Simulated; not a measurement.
# NaScO2, a composed functional: a self-consistent calculation at fixed positions

Program: an electronic-structure code (development build), plane waves with its own PAW datasets. The cell is a slab in vacuum. It was generated, and needn't be a real material.

## Input

Lengths are in Å, energies in eV and positions fractional. Keys for the starting density, mixing and convergence are left out.

```yaml
crystal:
  lattice:
    - [5.86695, 0.0, 0.0]
    - [-0.001746, 3.246882, 0.0]
    - [0.0, 0.0, 11.881904]
  atoms:
    - { symbol: Na, position: [0.487214, 0.353604, 0.06168] }
    - { symbol: Sc, position: [0.981918, 0.822087, 0.058438] }
    - { symbol: O, position: [0.690349, 0.889774, 0.165766] }
    - { symbol: O, position: [0.094942, 0.389604, 0.155332] }
kpoints:
  mp_grid: { grid: [3, 6, 1], shift: [0.0, 0.5, 0.0] }
magnetization:
  spin_polarized: false
scf:
  occupations: { method: fermi_dirac }
  lower_state_search: "off"
hamiltonian:
  pseudopotentials: { kind: paw }
  xc: { exchange: { b88: 0.42, slater: 0.58 }, correlation: pbe }
basis:
  ecutwfc: 420
```

## Result

- Free energy: -4678.1651 eV per cell, -1169.5413 eV per atom (its zero depends on the PAW datasets)
- Energy extrapolated to zero smearing: -4678.1244 eV per cell
- Valence electrons: 32
- k-points at the start of the run: 9
- Spin: not polarised

Electrons near each atom are the smooth valence density's integral over a sphere (radii in Å: Na 1.40, Sc 1.40, O 0.95). The spheres may overlap, only waves up to 11 Å⁻¹ are summed, and the values aren't ionic charges.

| Atom | Electrons |
|---|---|
| Na 1 | 8.36 |
| Sc 2 | 9.84 |
| O 3 | 5.36 |
| O 4 | 5.48 |

Long-wave Fourier components of the smooth valence density, as its integral over the cell times exp(-iG·r), in electrons:

| h k l | d, Å | Re | Im |
|---|---|---|---|
| 0 0 1 | 11.882 | 23.9 | -17.4 |
| 0 0 2 | 5.941 | 7.43 | -22.1 |
| 1 0 0 | 5.867 | 3.57 | 2.53 |
| 1 0 1 | 5.261 | 4.39 | -0.99 |
| 1 0 -1 | 5.261 | 0.30 | 3.45 |
| 1 0 2 | 4.175 | 1.56 | -3.48 |
| 1 0 -2 | 4.175 | -1.94 | 1.39 |
| 0 0 3 | 3.961 | -3.84 | -15.0 |
| 1 0 3 | 3.283 | -2.01 | -2.24 |
| 1 0 -3 | 3.283 | -1.54 | -1.09 |
| 0 1 0 | 3.247 | -1.27 | 0.49 |
| 0 1 1 | 3.132 | -1.20 | 0.71 |
| 0 1 -1 | 3.132 | -1.52 | -0.17 |
| 0 0 4 | 2.970 | -4.85 | -6.44 |

This state isn't known to be the ground state.
